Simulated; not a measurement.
# Lu4, PBE with spin-orbit coupling: a self-consistent calculation at fixed positions

Program: an electronic-structure code (development build), plane waves with its own PAW datasets. The cell is a known structure type with other elements put in, then strained and with its atoms displaced. It was generated, and needn't be a real material.

## Input

Lengths are in Å, energies in eV and positions fractional. Keys for the starting density, mixing and convergence are left out.

```yaml
crystal:
  lattice:
    - [4.649784, -0.227003, -0.127767]
    - [-0.227003, 4.494182, -0.077482]
    - [-0.127767, -0.077482, 4.550008]
  atoms:
    - { symbol: Lu, position: [0.02412, 0.511764, 0.493967] }
    - { symbol: Lu, position: [0.512931, 0.991445, 0.497591] }
    - { symbol: Lu, position: [0.486598, 0.505275, 0.99978] }
    - { symbol: Lu, position: [0.994608, 0.966281, 0.007637] }
kpoints:
  mp_grid: { grid: [4, 4, 4], shift: [0.0, 0.5, 0.0] }
magnetization:
  noncollinear: true
  spin_orbit: true
scf:
  occupations: { method: fermi_dirac }
hamiltonian:
  pseudopotentials: { kind: paw_fr }
  xc: pbe
basis:
  ecutwfc: 420
```

## Result

- Free energy: -58997.1238 eV per cell, -14749.2809 eV per atom (its zero depends on the PAW datasets)
- Energy extrapolated to zero smearing: -58997.0446 eV per cell
- Valence electrons: 100
- k-points at the start of the run: 32
- Spin: spinor wavefunctions, with every site's spin moment under 0.01 μB

Electrons near each atom are the smooth valence density's integral over a sphere (radii in Å: Lu 1.40). The spheres may overlap, only waves up to 11 Å⁻¹ are summed, and the values aren't ionic charges.

| Atom | Electrons |
|---|---|
| Lu 1 | 23.11 |
| Lu 2 | 23.10 |
| Lu 3 | 23.12 |
| Lu 4 | 23.11 |

Long-wave Fourier components of the smooth valence density, as its integral over the cell times exp(-iG·r), in electrons:

| h k l | d, Å | Re | Im |
|---|---|---|---|
| 1 0 0 | 4.627 | -0.11 | -2.53 |
| 0 0 1 | 4.542 | -0.01 | -2.09 |
| 0 1 0 | 4.475 | -0.43 | 7.74 |
| 1 -1 0 | 3.392 | -0.20 | 2.80 |
| 1 0 -1 | 3.340 | 0.25 | 1.66 |
| 0 1 -1 | 3.251 | -0.70 | 2.53 |
| 1 0 1 | 3.151 | 0.14 | -0.92 |
| 0 1 1 | 3.128 | -0.19 | 1.58 |
| 1 1 0 | 3.066 | -0.09 | 9.44 |
| 1 -1 -1 | 2.735 | 64.2 | -4.51 |
| 1 -1 1 | 2.700 | 63.5 | -4.25 |
| 1 1 -1 | 2.622 | 61.6 | 0.57 |
| 1 1 1 | 2.468 | 59.7 | 0.76 |
| 2 0 0 | 2.313 | 56.3 | -3.22 |

This state isn't known to be the ground state.
